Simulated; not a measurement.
# ClLuO4Bi2, PBE: a self-consistent calculation at fixed positions

Program: an electronic-structure code (development build), plane waves with its own PAW datasets. The cell is strained, with displaced atoms. It was generated, and needn't be a real material.

## Input

Lengths are in Å, energies in eV and positions fractional. Keys for the starting density, mixing and convergence are left out.

```yaml
crystal:
  lattice:
    - [3.656904, 0.052271, 0.018985]
    - [0.052271, 3.888574, -0.011847]
    - [0.043976, -0.027443, 8.578917]
  atoms:
    - { symbol: Cl, position: [0.001131, 0.004461, 0.502878] }
    - { symbol: Lu, position: [0.006444, 0.992411, 0.999483] }
    - { symbol: O, position: [0.499475, 0.992294, 0.853188] }
    - { symbol: O, position: [0.989837, 0.49601, 0.849557] }
    - { symbol: O, position: [0.506818, 0.991284, 0.149667] }
    - { symbol: O, position: [0.999007, 0.498597, 0.153554] }
    - { symbol: Bi, position: [0.503982, 0.509777, 0.718524] }
    - { symbol: Bi, position: [0.508567, 0.493867, 0.279111] }
kpoints:
  mp_grid: { grid: [5, 5, 2], shift: [0.0, 0.5, 0.0] }
magnetization:
  spin_polarized: false
scf:
  occupations: { method: fermi_dirac }
  lower_state_search: "off"
hamiltonian:
  pseudopotentials: { kind: paw }
  xc: pbe
basis:
  ecutwfc: 420
```

## Result

- Free energy: -42880.0767 eV per cell, -5360.0096 eV per atom (its zero depends on the PAW datasets)
- Energy extrapolated to zero smearing: -42880.0767 eV per cell
- Valence electrons: 86
- k-points at the start of the run: 26
- Spin: not polarised

Electrons near each atom are the smooth valence density's integral over a sphere (radii in Å: Cl 1.28, Lu 1.40, O 0.95, Bi 1.40). The spheres may overlap, only waves up to 11 Å⁻¹ are summed, and the values aren't ionic charges.

| Atom | Electrons |
|---|---|
| Cl 1 | 6.22 |
| Lu 2 | 23.16 |
| O 3 | 5.76 |
| O 4 | 5.77 |
| O 5 | 5.76 |
| O 6 | 5.78 |
| Bi 7 | 12.84 |
| Bi 8 | 12.88 |

Long-wave Fourier components of the smooth valence density, as its integral over the cell times exp(-iG·r), in electrons:

| h k l | d, Å | Re | Im |
|---|---|---|---|
| 0 0 1 | 8.578 | 25.6 | 0.03 |
| 0 0 2 | 4.289 | -0.65 | -0.20 |
| 0 1 0 | 3.887 | 4.73 | 1.37 |
| 1 0 0 | 3.656 | 4.78 | 0.47 |
| 0 1 -1 | 3.549 | 19.0 | 1.01 |
| 0 1 1 | 3.532 | 17.4 | 1.37 |
| 1 0 1 | 3.376 | 17.7 | -0.38 |
| 1 0 -1 | 3.350 | 17.3 | -0.65 |
| 0 1 -2 | 2.890 | 34.2 | 0.31 |
| 0 1 2 | 2.871 | 34.7 | 0.66 |
| 0 0 3 | 2.860 | 4.90 | 1.00 |
| 1 0 2 | 2.797 | 32.6 | -1.17 |
| 1 0 -2 | 2.768 | 32.5 | -1.52 |
| 1 1 0 | 2.701 | 16.2 | -1.39 |

This state isn't known to be the ground state.
